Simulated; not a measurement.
# ClRh3Si, r2SCAN +U: a self-consistent calculation at fixed positions

Program: an electronic-structure code (development build), plane waves with its own PAW datasets. The cell is a known structure type with other elements put in, at an estimated volume. It was generated, and needn't be a real material.

## Input

Lengths are in Å, energies in eV and positions fractional. Keys for the starting density, mixing and convergence are left out.

```yaml
crystal:
  lattice:
    - [4.32581057, 0.0, 0.0]
    - [0.0, 4.32581057, 0.0]
    - [0.0, 0.0, 4.32581057]
  atoms:
    - { symbol: Cl, position: [0.0, 0.0, 0.0] }
    - { symbol: Rh, position: [0.0, 0.5, 0.5] }
    - { symbol: Rh, position: [0.5, 0.0, 0.5] }
    - { symbol: Rh, position: [0.5, 0.5, 0.0] }
    - { symbol: Si, position: [0.5, 0.5, 0.5] }
kpoints:
  mp_grid: { grid: [4, 4, 4], shift: [0.5, 0.5, 0.5] }
magnetization:
  spin_polarized: false
scf:
  occupations: { method: fermi_dirac }
  lower_state_search: "off"
hamiltonian:
  pseudopotentials: { kind: paw }
  xc: r2scan
  hubbard:
    projectors: all-electron-ortho-atomic
    sites: [{ species: Rh, l: d, u_eff: 1.93 }]
basis:
  ecutwfc: 500
```

## Result

- Free energy: -20961.5802 eV per cell, -4192.3160 eV per atom (its zero depends on the PAW datasets)
- Energy extrapolated to zero smearing: -20961.4711 eV per cell
- Valence electrons: 62
- k-points at the start of the run: 4
- Spin: not polarised

Electrons near each atom are the smooth valence density's integral over a sphere (radii in Å: Cl 1.28, Rh 1.40, Si 1.40). The spheres may overlap, only waves up to 11 Å⁻¹ are summed, and the values aren't ionic charges.

| Atom | Electrons |
|---|---|
| Cl 1 | 6.04 |
| Rh 2 | 16.44 |
| Rh 3 | 16.44 |
| Rh 4 | 16.44 |
| Si 5 | 5.47 |

Eigenvalues of the Hubbard occupation matrices (for one spin):

- Rh 2 4d: 0.81 0.84 0.84 0.86 0.94
- Rh 3 4d: 0.81 0.84 0.84 0.86 0.94
- Rh 4 4d: 0.81 0.84 0.84 0.86 0.94

Long-wave Fourier components of the smooth valence density, as its integral over the cell times exp(-iG·r), in electrons:

| h k l | d, Å | Re | Im |
|---|---|---|---|
| 0 0 1 | 4.326 | -10.7 | 0.00 |
| 0 1 0 | 4.326 | -10.7 | 0.00 |
| 1 0 0 | 4.326 | -10.7 | 0.00 |
| 0 1 1 | 3.059 | -6.22 | 0.00 |
| 0 1 -1 | 3.059 | -6.22 | 0.00 |
| 1 0 1 | 3.059 | -6.22 | 0.00 |
| 1 0 -1 | 3.059 | -6.22 | 0.00 |
| 1 1 0 | 3.059 | -6.22 | 0.00 |
| 1 -1 0 | 3.059 | -6.22 | 0.00 |
| 1 1 1 | 2.498 | 29.0 | 0.00 |
| 1 1 -1 | 2.498 | 29.0 | 0.00 |
| 1 -1 1 | 2.498 | 29.0 | 0.00 |
| 1 -1 -1 | 2.498 | 29.0 | 0.00 |
| 0 0 2 | 2.163 | 24.6 | 0.00 |

This state isn't known to be the ground state.
